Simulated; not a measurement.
# As8Pa4, PBE: a self-consistent calculation at fixed positions

Program: an electronic-structure code (development build), plane waves with its own PAW datasets. The cell is strained, with displaced atoms. It was generated, and needn't be a real material.

## Input

Lengths are in Å, energies in eV and positions fractional. Keys for the starting density, mixing and convergence are left out.

```yaml
crystal:
  lattice:
    - [7.889181, 0.042942, -0.022707]
    - [0.021471, 3.909713, 0.004708]
    - [-0.023254, 0.009643, 8.149693]
  atoms:
    - { symbol: As, position: [0.991343, 0.551452, 0.336302] }
    - { symbol: As, position: [0.513854, 0.546929, 0.32332] }
    - { symbol: As, position: [0.23986, 0.994939, 0.679233] }
    - { symbol: As, position: [0.758311, 0.956048, 0.642113] }
    - { symbol: As, position: [0.989248, 0.031869, 0.997918] }
    - { symbol: As, position: [0.519156, 0.986289, 0.008863] }
    - { symbol: As, position: [0.253213, 0.502038, 0.009346] }
    - { symbol: As, position: [0.777599, 0.524247, 0.004715] }
    - { symbol: Pa, position: [0.998513, 0.489231, 0.719693] }
    - { symbol: Pa, position: [0.494693, 0.513113, 0.731809] }
    - { symbol: Pa, position: [0.247901, 0.983287, 0.256502] }
    - { symbol: Pa, position: [0.738251, 0.007175, 0.285411] }
kpoints:
  mp_grid: { grid: [3, 5, 3], shift: [0.5, 0.0, 0.0] }
magnetization:
  spin_polarized: false
scf:
  occupations: { method: fermi_dirac }
  lower_state_search: "off"
hamiltonian:
  pseudopotentials: { kind: paw }
  xc: pbe
basis:
  ecutwfc: 420
```

## Result

- Free energy: -93449.1517 eV per cell, -7787.4293 eV per atom (its zero depends on the PAW datasets)
- Energy extrapolated to zero smearing: -93448.9909 eV per cell
- Valence electrons: 172
- k-points at the start of the run: 23
- Spin: not polarised

Electrons near each atom are the smooth valence density's integral over a sphere (radii in Å: As 1.40, Pa 1.40). The spheres may overlap, only waves up to 11 Å⁻¹ are summed, and the values aren't ionic charges.

| Atom | Electrons |
|---|---|
| As 1 | 14.36 |
| As 2 | 14.48 |
| As 3 | 14.39 |
| As 4 | 14.38 |
| As 5 | 14.26 |
| As 6 | 14.22 |
| As 7 | 14.25 |
| As 8 | 14.24 |
| Pa 9 | 9.85 |
| Pa 10 | 9.73 |
| Pa 11 | 9.82 |
| Pa 12 | 9.93 |

Long-wave Fourier components of the smooth valence density, as its integral over the cell times exp(-iG·r), in electrons:

| h k l | d, Å | Re | Im |
|---|---|---|---|
| 0 0 1 | 8.150 | 21.5 | -2.84 |
| 1 0 0 | 7.889 | 3.20 | 4.12 |
| 1 0 -1 | 5.684 | -3.23 | -6.05 |
| 1 0 1 | 5.652 | 2.70 | 0.20 |
| 0 0 2 | 4.075 | -3.32 | -4.60 |
| 2 0 0 | 3.944 | 0.17 | 1.54 |
| 0 1 0 | 3.909 | 0.59 | 11.9 |
| 1 0 -2 | 3.629 | 5.26 | 6.33 |
| 1 0 2 | 3.612 | 1.47 | 6.66 |
| 2 0 -1 | 3.558 | 3.06 | 16.8 |
| 2 0 1 | 3.542 | -0.89 | -10.2 |
| 0 1 1 | 3.528 | 2.53 | 8.90 |
| 0 1 -1 | 3.522 | -4.89 | -18.4 |
| 1 1 0 | 3.518 | -4.58 | -2.61 |

This state isn't known to be the ground state.
